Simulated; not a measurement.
# La3In, r2SCAN: a self-consistent calculation at fixed positions

Program: an electronic-structure code (development build), plane waves with its own PAW datasets. The cell matches entry 1538091 of the Crystallography Open Database, at 0.978 times its volume per atom.

## Input

Lengths are in Å, energies in eV and positions fractional. Keys for the starting density, mixing and convergence are left out.

```yaml
crystal:
  lattice:
    - [5.072713, 0.0, 0.0]
    - [0.0, 5.072713, 0.0]
    - [0.0, 0.0, 5.072713]
  atoms:
    - { symbol: La, position: [0.0, 0.5, 0.5] }
    - { symbol: La, position: [0.5, 0.0, 0.5] }
    - { symbol: La, position: [0.5, 0.5, 0.0] }
    - { symbol: In, position: [0.0, 0.0, 0.0] }
kpoints:
  mp_grid: { grid: [4, 4, 4], shift: [0.5, 0.5, 0.5] }
magnetization:
  spin_polarized: false
scf:
  occupations: { method: fermi_dirac, width: 0.0198 }
  lower_state_search: "off"
hamiltonian:
  pseudopotentials: { kind: paw }
  xc: r2scan
basis:
  ecutwfc: 500
```

## Result

- Free energy: -24407.4132 eV per cell, -6101.8533 eV per atom (its zero depends on the PAW datasets)
- Energy extrapolated to zero smearing: -24407.4068 eV per cell
- Valence electrons: 46
- k-points at the start of the run: 4
- Spin: not polarised

Electrons near each atom are the smooth valence density's integral over a sphere (radii in Å: La 1.40, In 1.40). The spheres may overlap, only waves up to 11 Å⁻¹ are summed, and the values aren't ionic charges.

| Atom | Electrons |
|---|---|
| La 1 | 8.27 |
| La 2 | 8.27 |
| La 3 | 8.27 |
| In 4 | 11.51 |

Long-wave Fourier components of the smooth valence density, as its integral over the cell times exp(-iG·r), in electrons:

| h k l | d, Å | Re | Im |
|---|---|---|---|
| 0 0 1 | 5.073 | 3.19 | 0.00 |
| 0 1 0 | 5.073 | 3.19 | 0.00 |
| 1 0 0 | 5.073 | 3.19 | 0.00 |
| 0 1 1 | 3.587 | 3.68 | 0.00 |
| 0 1 -1 | 3.587 | 3.68 | 0.00 |
| 1 0 1 | 3.587 | 3.68 | 0.00 |
| 1 0 -1 | 3.587 | 3.68 | 0.00 |
| 1 1 0 | 3.587 | 3.68 | 0.00 |
| 1 -1 0 | 3.587 | 3.68 | 0.00 |
| 1 1 1 | 2.929 | 18.7 | 0.00 |
| 1 1 -1 | 2.929 | 18.7 | 0.00 |
| 1 -1 1 | 2.929 | 18.7 | 0.00 |
| 1 -1 -1 | 2.929 | 18.7 | 0.00 |
| 0 0 2 | 2.536 | 14.8 | 0.00 |

This state isn't known to be the ground state.
